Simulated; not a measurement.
# P2LuLi5, r2SCAN: a self-consistent calculation at fixed positions

Program: an electronic-structure code (development build), plane waves with its own PAW datasets. The cell is a crystal's, with a point defect. It was generated, and needn't be a real material.

## Input

Lengths are in Å, energies in eV and positions fractional. Keys for the starting density, mixing and convergence are left out.

```yaml
crystal:
  lattice:
    - [4.620459, 0.006614, -0.020475]
    - [-2.304501, 3.988673, -0.007823]
    - [-0.03619, -0.03686, 8.109454]
  atoms:
    - { symbol: P, position: [0.346624, 0.651399, 0.233608] }
    - { symbol: P, position: [0.639569, 0.323224, 0.741063] }
    - { symbol: Lu, position: [0.03882, 0.028078, 0.263866] }
    - { symbol: Li, position: [0.998135, 0.974063, 0.737551] }
    - { symbol: Li, position: [0.359541, 0.68187, 0.600697] }
    - { symbol: Li, position: [0.684317, 0.356489, 0.092231] }
    - { symbol: Li, position: [0.296098, 0.654206, 0.910866] }
    - { symbol: Li, position: [0.644338, 0.316533, 0.409188] }
kpoints:
  mp_grid: { grid: [5, 5, 3], shift: [0.0, 0.0, 0.5] }
magnetization:
  spin_polarized: false
scf:
  occupations: { method: fermi_dirac }
  lower_state_search: "off"
hamiltonian:
  pseudopotentials: { kind: paw }
  xc: r2scan
basis:
  ecutwfc: 500
```

## Result

- Free energy: -17291.4157 eV per cell, -2161.4270 eV per atom (its zero depends on the PAW datasets)
- Energy extrapolated to zero smearing: -17291.3797 eV per cell
- Valence electrons: 50
- k-points at the start of the run: 38
- Spin: not polarised

Electrons near each atom are the smooth valence density's integral over a sphere (radii in Å: P 1.39, Lu 1.40, Li 1.40). The spheres may overlap, only waves up to 11 Å⁻¹ are summed, and the values aren't ionic charges.

| Atom | Electrons |
|---|---|
| P 1 | 4.62 |
| P 2 | 4.31 |
| Lu 3 | 23.00 |
| Li 4 | 2.64 |
| Li 5 | 2.53 |
| Li 6 | 2.64 |
| Li 7 | 2.53 |
| Li 8 | 2.72 |

Long-wave Fourier components of the smooth valence density, as its integral over the cell times exp(-iG·r), in electrons:

| h k l | d, Å | Re | Im |
|---|---|---|---|
| 0 0 1 | 8.109 | -1.95 | -20.4 |
| 0 0 2 | 4.054 | -24.3 | 1.98 |
| 1 0 0 | 4.004 | 13.6 | -4.93 |
| 1 -1 0 | 3.994 | 15.4 | -1.83 |
| 0 1 0 | 3.992 | 14.2 | -3.39 |
| 1 0 -1 | 3.608 | 3.96 | 16.2 |
| 0 1 -1 | 3.594 | 0.61 | 16.9 |
| 1 -1 -1 | 3.587 | -2.10 | 17.4 |
| 1 -1 1 | 3.579 | -2.22 | -16.6 |
| 1 0 1 | 3.573 | -5.66 | -16.4 |
| 0 1 1 | 3.569 | -5.60 | -15.2 |
| 1 0 -2 | 2.866 | -18.1 | 1.01 |
| 0 1 -2 | 2.857 | -18.8 | -0.37 |
| 1 -1 -2 | 2.850 | -18.9 | -1.39 |

This state isn't known to be the ground state.
